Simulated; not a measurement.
# HSnSbCa, a composed functional: a self-consistent calculation at fixed positions

Program: an electronic-structure code (development build), plane waves with its own PAW datasets. The cell is a known structure type with other elements put in, then strained and with its atoms displaced. It was generated, and needn't be a real material.

## Input

Lengths are in Å, energies in eV and positions fractional. Keys for the starting density, mixing and convergence are left out.

```yaml
crystal:
  lattice:
    - [2.223397, 3.820899, -0.042459]
    - [-2.240301, 3.830659, 0.017232]
    - [-0.067623, -0.0165, 5.035592]
  atoms:
    - { symbol: H, position: [0.632704, 0.672856, 0.966154] }
    - { symbol: Sn, position: [0.367108, 0.290507, 0.453117] }
    - { symbol: Sb, position: [0.622994, 0.718095, 0.613785] }
    - { symbol: Ca, position: [0.9921, 0.994208, 8.4e-05] }
kpoints:
  mp_grid: { grid: [5, 5, 4], shift: [0.0, 0.0, 0.0] }
magnetization:
  spin_polarized: false
scf:
  occupations: { method: tetrahedron }
  lower_state_search: "off"
hamiltonian:
  pseudopotentials: { kind: paw }
  xc:
    exchange: { pbe: { weight: 1.0, kappa: 0.452, mu: 0.1974 } }
    correlation: pbe
basis:
  ecutwfc: 420
```

## Result

- Free energy: -14270.9091 eV per cell, -3567.7273 eV per atom (its zero depends on the PAW datasets)
- Valence electrons: 40
- k-points at the start of the run: 51
- Spin: not polarised

Electrons near each atom are the smooth valence density's integral over a sphere (radii in Å: H 0.66, Sn 1.40, Sb 1.40, Ca 1.40). The spheres may overlap, only waves up to 11 Å⁻¹ are summed, and the values aren't ionic charges.

| Atom | Electrons |
|---|---|
| H 1 | 0.66 |
| Sn 2 | 12.57 |
| Sb 3 | 13.52 |
| Ca 4 | 8.44 |

Long-wave Fourier components of the smooth valence density, as its integral over the cell times exp(-iG·r), in electrons:

| h k l | d, Å | Re | Im |
|---|---|---|---|
| 0 0 1 | 5.034 | -11.4 | 4.80 |
| 0 1 0 | 3.862 | 1.73 | 1.82 |
| 1 0 0 | 3.847 | -8.02 | 1.02 |
| 1 1 0 | 3.826 | -4.74 | -0.83 |
| 1 0 -1 | 3.097 | 21.6 | 4.61 |
| 0 1 1 | 3.094 | 0.40 | 1.21 |
| 1 1 -1 | 3.056 | 6.32 | 0.87 |
| 1 1 1 | 3.036 | 20.4 | -2.95 |
| 0 1 -1 | 3.035 | 16.9 | 2.38 |
| 1 0 1 | 3.018 | 9.26 | -0.79 |
| 0 0 2 | 2.517 | 12.0 | -3.55 |
| 1 -1 0 | 2.231 | 15.4 | 1.16 |
| 1 2 0 | 2.219 | 16.4 | 0.09 |
| 2 1 0 | 2.210 | 16.8 | 1.31 |

This state isn't known to be the ground state.
